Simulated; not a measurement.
# SeLu, a composed functional: a self-consistent calculation at fixed positions

Program: an electronic-structure code (development build), plane waves with its own PAW datasets. The cell is a known structure type with other elements put in, at an estimated volume. It was generated, and needn't be a real material.

## Input

Lengths are in Å, energies in eV and positions fractional. Keys for the starting density, mixing and convergence are left out.

```yaml
crystal:
  lattice:
    - [0.0, 2.814826, 2.814826]
    - [2.814826, 0.0, 2.814826]
    - [2.814826, 2.814826, 0.0]
  atoms:
    - { symbol: Se, position: [0.5, 0.5, 0.5] }
    - { symbol: Lu, position: [0.0, 0.0, 0.0] }
kpoints:
  mp_grid: { grid: [6, 6, 6], shift: [0.0, 0.0, 0.0] }
magnetization:
  spin_polarized: false
scf:
  occupations: { method: tetrahedron }
  lower_state_search: "off"
hamiltonian:
  pseudopotentials: { kind: paw }
  xc: { exchange: r2scan, correlation: pbesol }
basis:
  ecutwfc: 500
```

## Result

- Free energy: -20243.2179 eV per cell, -10121.6089 eV per atom (its zero depends on the PAW datasets)
- Valence electrons: 41
- k-points at the start of the run: 16
- Spin: not polarised

Electrons near each atom are the smooth valence density's integral over a sphere (radii in Å: Se 1.40, Lu 1.40). The spheres may overlap, only waves up to 11 Å⁻¹ are summed, and the values aren't ionic charges.

| Atom | Electrons |
|---|---|
| Se 1 | 15.32 |
| Lu 2 | 22.90 |

Long-wave Fourier components of the smooth valence density, as its integral over the cell times exp(-iG·r), in electrons:

| h k l | d, Å | Re | Im |
|---|---|---|---|
| 0 0 1 | 3.250 | 6.45 | 0.00 |
| 0 1 0 | 3.250 | 6.45 | 0.00 |
| 1 0 0 | 3.250 | 6.45 | 0.00 |
| 1 1 1 | 3.250 | 6.45 | 0.00 |
| 0 1 1 | 2.815 | 27.0 | 0.00 |
| 1 0 1 | 2.815 | 27.0 | 0.00 |
| 1 1 0 | 2.815 | 27.0 | 0.00 |
| 0 1 -1 | 1.990 | 20.2 | 0.00 |
| 1 0 -1 | 1.990 | 20.2 | 0.00 |
| 1 1 2 | 1.990 | 20.2 | 0.00 |
| 1 -1 0 | 1.990 | 20.2 | 0.00 |
| 1 2 1 | 1.990 | 20.2 | 0.00 |
| 2 1 1 | 1.990 | 20.2 | 0.00 |
| 0 1 2 | 1.697 | 3.92 | 0.00 |

This state isn't known to be the ground state.
